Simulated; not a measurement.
# Se2YRb, BLYP: a self-consistent calculation at fixed positions

Program: an electronic-structure code (development build), plane waves with its own PAW datasets. The cell is a known structure type with other elements put in, then strained and with its atoms displaced. It was generated, and needn't be a real material.

## Input

Lengths are in Å, energies in eV and positions fractional. Keys for the starting density, mixing and convergence are left out.

```yaml
crystal:
  lattice:
    - [4.261531, -0.010302, -0.040046]
    - [-2.139687, 3.718911, -0.063239]
    - [-2.206289, 1.068896, 7.878453]
  atoms:
    - { symbol: Se, position: [0.282184, 0.808517, 0.748205] }
    - { symbol: Se, position: [0.801627, 0.259061, 0.278112] }
    - { symbol: "Y", position: [0.509077, 0.524135, 0.457284] }
    - { symbol: Rb, position: [0.969866, 0.984095, 0.008049] }
kpoints:
  mp_grid: { grid: [5, 5, 3], shift: [0.0, 0.0, 0.0] }
magnetization:
  spin_polarized: false
scf:
  occupations: { method: fermi_dirac, width: 0.1127 }
  lower_state_search: "off"
hamiltonian:
  pseudopotentials: { kind: paw }
  xc: blyp
basis:
  ecutwfc: 420
```

## Result

- Free energy: -18107.1228 eV per cell, -4526.7807 eV per atom (its zero depends on the PAW datasets)
- Energy extrapolated to zero smearing: -18107.1200 eV per cell
- Valence electrons: 52
- k-points at the start of the run: 38
- Spin: not polarised

Electrons near each atom are the smooth valence density's integral over a sphere (radii in Å: Se 1.40, Y 1.40, Rb 1.40). The spheres may overlap, only waves up to 11 Å⁻¹ are summed, and the values aren't ionic charges.

| Atom | Electrons |
|---|---|
| Se 1 | 14.97 |
| Se 2 | 15.20 |
| Y 3 | 8.69 |
| Rb 4 | 7.53 |

Long-wave Fourier components of the smooth valence density, as its integral over the cell times exp(-iG·r), in electrons:

| h k l | d, Å | Re | Im |
|---|---|---|---|
| 0 0 1 | 7.879 | -4.18 | -2.50 |
| 0 0 2 | 3.940 | -13.5 | 6.96 |
| 0 1 0 | 3.691 | 2.69 | 0.63 |
| 1 -1 -1 | 3.656 | -4.05 | 1.68 |
| 1 0 0 | 3.622 | 0.33 | 0.96 |
| 1 0 -1 | 3.558 | -13.1 | 3.60 |
| 1 -1 0 | 3.541 | -12.5 | 2.22 |
| 0 1 1 | 3.496 | -11.9 | 7.92 |
| 0 1 -1 | 3.208 | 31.6 | -4.44 |
| 1 -1 -2 | 3.130 | 31.7 | 1.08 |
| 1 0 1 | 3.075 | 30.2 | -5.79 |
| 1 0 -2 | 2.963 | 2.46 | 3.77 |
| 1 -1 1 | 2.924 | 5.87 | -2.52 |
| 0 1 2 | 2.858 | 0.07 | -2.15 |

This state isn't known to be the ground state.
